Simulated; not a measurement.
# Pt2B2Nd, PBE: a self-consistent calculation at fixed positions

Program: an electronic-structure code (development build), plane waves with its own PAW datasets. The cell is a known structure type with other elements put in, at an estimated volume. It was generated, and needn't be a real material.

## Input

Lengths are in Å, energies in eV and positions fractional. Keys for the starting density, mixing and convergence are left out.

```yaml
crystal:
  lattice:
    - [0.0, 3.93463, 0.0]
    - [3.93463, 0.0, 0.0]
    - [1.967315, 1.967315, -4.545645]
  atoms:
    - { symbol: Pt, position: [0.75, 0.25, 0.5] }
    - { symbol: Pt, position: [0.25, 0.75, 0.5] }
    - { symbol: B, position: [0.375, 0.375, 0.25] }
    - { symbol: B, position: [0.625, 0.625, 0.75] }
    - { symbol: Nd, position: [0.0, 0.0, 0.0] }
kpoints:
  mp_grid: { grid: [5, 5, 4], shift: [0.0, 0.0, 0.5] }
magnetization:
  spin_polarized: false
scf:
  occupations: { method: fermi_dirac }
  lower_state_search: "off"
hamiltonian:
  pseudopotentials: { kind: paw }
  xc: pbe
basis:
  ecutwfc: 420
```

## Result

- Free energy: -32689.5006 eV per cell, -6537.9001 eV per atom (its zero depends on the PAW datasets)
- Energy extrapolated to zero smearing: -32689.2156 eV per cell
- Valence electrons: 56
- k-points at the start of the run: 30
- Spin: not polarised

Electrons near each atom are the smooth valence density's integral over a sphere (radii in Å: Pt 1.40, B 1.15, Nd 1.40). The spheres may overlap, only waves up to 11 Å⁻¹ are summed, and the values aren't ionic charges.

| Atom | Electrons |
|---|---|
| Pt 1 | 17.32 |
| Pt 2 | 17.32 |
| B 3 | 2.75 |
| B 4 | 2.75 |
| Nd 5 | 11.66 |

Long-wave Fourier components of the smooth valence density, as its integral over the cell times exp(-iG·r), in electrons:

| h k l | d, Å | Re | Im |
|---|---|---|---|
| 0 0 1 | 4.546 | -18.7 | 0.00 |
| 0 1 0 | 3.611 | 5.61 | 0.00 |
| 0 1 1 | 3.611 | 5.61 | 0.00 |
| 1 0 0 | 3.611 | 5.61 | 0.00 |
| 1 0 1 | 3.611 | 5.61 | 0.00 |
| 1 1 1 | 2.782 | -11.9 | 0.00 |
| 1 -1 0 | 2.782 | -11.9 | 0.00 |
| 0 1 2 | 2.401 | 5.77 | 0.00 |
| 0 1 -1 | 2.401 | 5.77 | 0.00 |
| 1 0 2 | 2.401 | 5.77 | 0.00 |
| 1 0 -1 | 2.401 | 5.77 | 0.00 |
| 1 1 0 | 2.373 | 21.1 | 0.00 |
| 1 1 2 | 2.373 | 21.1 | 0.00 |
| 1 -1 1 | 2.373 | 21.1 | 0.00 |

This state isn't known to be the ground state.
